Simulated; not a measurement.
# ClO4Bi2, PBE: a self-consistent calculation at fixed positions

Program: an electronic-structure code (development build), plane waves with its own PAW datasets. The cell is a crystal's, with a point defect. It was generated, and needn't be a real material.

## Input

Lengths are in Å, energies in eV and positions fractional. Keys for the starting density, mixing and convergence are left out.

```yaml
crystal:
  lattice:
    - [3.886393, 0.044884, 0.000941]
    - [0.044884, 3.90998, -0.026336]
    - [0.002173, -0.060789, 8.611145]
  atoms:
    - { symbol: Cl, position: [0.018866, 0.980113, 0.492628] }
    - { symbol: O, position: [0.515507, 0.027087, 0.852586] }
    - { symbol: O, position: [0.969423, 0.528953, 0.858279] }
    - { symbol: O, position: [0.535202, 0.004144, 0.151454] }
    - { symbol: O, position: [0.993447, 0.476573, 0.155506] }
    - { symbol: Bi, position: [0.473521, 0.536173, 0.725848] }
    - { symbol: Bi, position: [0.542951, 0.508199, 0.300323] }
kpoints:
  mp_grid: { grid: [5, 5, 2], shift: [0.0, 0.5, 0.5] }
magnetization:
  spin_polarized: false
scf:
  occupations: { method: fermi_dirac }
  lower_state_search: "off"
hamiltonian:
  pseudopotentials: { kind: paw }
  xc: pbe
basis:
  ecutwfc: 420
```

## Result

- Free energy: -28133.9318 eV per cell, -4019.1331 eV per atom (its zero depends on the PAW datasets)
- Energy extrapolated to zero smearing: -28133.8078 eV per cell
- Valence electrons: 61
- k-points at the start of the run: 25
- Spin: not polarised

Electrons near each atom are the smooth valence density's integral over a sphere (radii in Å: Cl 1.28, O 0.95, Bi 1.40). The spheres may overlap, only waves up to 11 Å⁻¹ are summed, and the values aren't ionic charges.

| Atom | Electrons |
|---|---|
| Cl 1 | 6.20 |
| O 2 | 5.40 |
| O 3 | 5.40 |
| O 4 | 5.33 |
| O 5 | 5.37 |
| Bi 6 | 12.69 |
| Bi 7 | 12.64 |

Long-wave Fourier components of the smooth valence density, as its integral over the cell times exp(-iG·r), in electrons:

| h k l | d, Å | Re | Im |
|---|---|---|---|
| 0 0 1 | 8.611 | 1.21 | -0.17 |
| 0 0 2 | 4.305 | -19.4 | 3.86 |
| 0 1 0 | 3.909 | -14.5 | 2.48 |
| 1 0 0 | 3.886 | -14.2 | 3.15 |
| 0 1 -1 | 3.578 | 2.32 | -1.26 |
| 1 0 1 | 3.543 | 3.71 | 0.52 |
| 0 1 1 | 3.541 | -2.19 | -1.60 |
| 1 0 -1 | 3.541 | -3.62 | 2.63 |
| 0 1 -2 | 2.914 | 16.9 | 0.91 |
| 1 0 2 | 2.886 | 14.6 | -3.23 |
| 1 0 -2 | 2.884 | 17.9 | 0.26 |
| 0 1 2 | 2.874 | 15.6 | -3.25 |
| 0 0 3 | 2.870 | -9.73 | -1.51 |
| 1 1 0 | 2.788 | 0.97 | -1.39 |

This state isn't known to be the ground state.
